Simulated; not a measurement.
# Nd4Sn2Zn10, a composed functional: a self-consistent calculation at fixed positions

Program: an electronic-structure code (development build), plane waves with its own PAW datasets. The cell is strained, with displaced atoms. It was generated, and needn't be a real material.

## Input

Lengths are in Å, energies in eV and positions fractional. Keys for the starting density, mixing and convergence are left out.

```yaml
crystal:
  lattice:
    - [4.368047, -0.009636, -0.060657]
    - [2.201902, -8.303477, 0.125673]
    - [0.123593, 0.171328, -9.294698]
  atoms:
    - { symbol: Nd, position: [0.804467, 0.40654, 0.752797] }
    - { symbol: Nd, position: [0.158464, 0.600613, 0.255655] }
    - { symbol: Nd, position: [0.995339, 0.014518, 0.999672] }
    - { symbol: Nd, position: [0.997926, 0.995093, 0.508064] }
    - { symbol: Sn, position: [0.457549, 0.109306, 0.757694] }
    - { symbol: Sn, position: [0.554748, 0.899681, 0.25604] }
    - { symbol: Zn, position: [0.173841, 0.610612, 0.906611] }
    - { symbol: Zn, position: [0.840771, 0.364731, 0.389516] }
    - { symbol: Zn, position: [0.80785, 0.379421, 0.119353] }
    - { symbol: Zn, position: [0.205301, 0.619024, 0.620097] }
    - { symbol: Zn, position: [0.301345, 0.308753, 0.993172] }
    - { symbol: Zn, position: [0.652015, 0.676502, 0.47928] }
    - { symbol: Zn, position: [0.659557, 0.688406, 0.02492] }
    - { symbol: Zn, position: [0.362853, 0.311732, 0.511676] }
    - { symbol: Zn, position: [0.603819, 0.784238, 0.754843] }
    - { symbol: Zn, position: [0.410573, 0.210911, 0.245895] }
kpoints:
  mp_grid: { grid: [4, 2, 2], shift: [0.0, 0.5, 0.0] }
magnetization:
  spin_polarized: false
scf:
  occupations: { method: fermi_dirac, width: 0.0116 }
hamiltonian:
  pseudopotentials: { kind: paw }
  xc: { exchange: r2scan, correlation: pbesol }
basis:
  ecutwfc: 500
```

## Result

- Free energy: -74818.7058 eV per cell, -4676.1691 eV per atom (its zero depends on the PAW datasets)
- Energy extrapolated to zero smearing: -74818.6895 eV per cell
- Valence electrons: 204
- k-points at the start of the run: 8
- Spin: not polarised

Electrons near each atom are the smooth valence density's integral over a sphere (radii in Å: Nd 1.40, Sn 1.40, Zn 1.40). The spheres may overlap, only waves up to 11 Å⁻¹ are summed, and the values aren't ionic charges.

| Atom | Electrons |
|---|---|
| Nd 1 | 11.54 |
| Nd 2 | 11.54 |
| Nd 3 | 11.45 |
| Nd 4 | 11.47 |
| Sn 5 | 12.46 |
| Sn 6 | 12.44 |
| Zn 7 | 11.37 |
| Zn 8 | 11.42 |
| Zn 9 | 11.42 |
| Zn 10 | 11.35 |
| Zn 11 | 11.47 |
| Zn 12 | 11.38 |
| Zn 13 | 11.40 |
| Zn 14 | 11.38 |
| Zn 15 | 11.20 |
| Zn 16 | 11.32 |

Long-wave Fourier components of the smooth valence density, as its integral over the cell times exp(-iG·r), in electrons:

| h k l | d, Å | Re | Im |
|---|---|---|---|
| 0 0 1 | 9.287 | 1.32 | -2.24 |
| 0 1 0 | 8.294 | -20.7 | -2.55 |
| 0 1 -1 | 6.304 | 8.46 | -1.15 |
| 0 1 1 | 6.075 | -8.80 | -0.65 |
| 0 0 2 | 4.644 | 4.70 | 0.03 |
| 1 1 0 | 4.228 | -22.6 | 0.02 |
| 1 0 0 | 4.218 | -14.1 | 1.68 |
| 0 2 0 | 4.147 | -13.8 | -3.38 |
| 0 1 -2 | 4.118 | -8.44 | -1.41 |
| 0 1 2 | 3.989 | -8.04 | 0.56 |
| 1 0 1 | 3.893 | 8.56 | -2.84 |
| 1 1 1 | 3.873 | -8.68 | 2.17 |
| 0 2 -1 | 3.841 | -16.0 | -5.66 |
| 1 1 -1 | 3.824 | -1.66 | -3.46 |

This state isn't known to be the ground state.
